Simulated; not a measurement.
# Rb4Zr2, a composed functional: a self-consistent calculation at fixed positions

Program: an electronic-structure code (development build), plane waves with its own PAW datasets. The cell is a known structure type with other elements put in, then strained and with its atoms displaced. It was generated, and needn't be a real material.

## Input

Lengths are in Å, energies in eV and positions fractional. Keys for the starting density, mixing and convergence are left out.

```yaml
crystal:
  lattice:
    - [3.432949, 6.007148, -0.051859]
    - [3.466361, -6.026458, 0.04787]
    - [0.004207, 0.060781, -7.252946]
  atoms:
    - { symbol: Rb, position: [0.539746, 0.289601, 0.742462] }
    - { symbol: Rb, position: [0.328039, 0.700043, 0.201735] }
    - { symbol: Zr, position: [0.333529, 0.722294, 0.767585] }
    - { symbol: Zr, position: [0.65392, 0.326648, 0.249942] }
    - { symbol: Rb, position: [0.93373, 0.974237, 0.993249] }
    - { symbol: Rb, position: [0.017709, 0.011323, 0.474761] }
kpoints:
  mp_grid: { grid: [3, 3, 3], shift: [0.0, 0.0, 0.5] }
magnetization:
  spin_polarized: false
scf:
  occupations: { method: fermi_dirac }
  lower_state_search: "off"
hamiltonian:
  pseudopotentials: { kind: paw }
  xc: { exchange: slater, correlation: pbe }
basis:
  ecutwfc: 420
```

## Result

- Free energy: -20569.3772 eV per cell, -3428.2295 eV per atom (its zero depends on the PAW datasets)
- Energy extrapolated to zero smearing: -20569.0956 eV per cell
- Valence electrons: 60
- k-points at the start of the run: 14
- Spin: not polarised

Electrons near each atom are the smooth valence density's integral over a sphere (radii in Å: Rb 1.40, Zr 1.40). The spheres may overlap, only waves up to 11 Å⁻¹ are summed, and the values aren't ionic charges.

| Atom | Electrons |
|---|---|
| Rb 1 | 7.46 |
| Rb 2 | 7.47 |
| Zr 3 | 9.74 |
| Zr 4 | 9.70 |
| Rb 5 | 7.44 |
| Rb 6 | 7.44 |

Long-wave Fourier components of the smooth valence density, as its integral over the cell times exp(-iG·r), in electrons:

| h k l | d, Å | Re | Im |
|---|---|---|---|
| 0 0 1 | 7.252 | 3.18 | -0.59 |
| 1 -1 0 | 6.016 | -3.05 | -2.82 |
| 0 1 0 | 6.000 | 3.93 | 1.49 |
| 1 0 0 | 5.971 | -7.14 | -2.83 |
| 1 -1 1 | 4.669 | -4.70 | 4.83 |
| 0 1 -1 | 4.639 | 3.67 | 2.31 |
| 1 0 1 | 4.631 | 5.75 | -2.67 |
| 0 1 1 | 4.606 | -4.95 | 6.34 |
| 1 -1 -1 | 4.593 | 0.43 | 3.13 |
| 1 0 -1 | 4.588 | -8.64 | 3.94 |
| 0 0 2 | 3.626 | -12.9 | 0.28 |
| 1 -2 0 | 3.476 | 30.5 | 8.17 |
| 2 -1 0 | 3.459 | 27.4 | 11.4 |
| 1 1 0 | 3.450 | 28.7 | 3.64 |

This state isn't known to be the ground state.
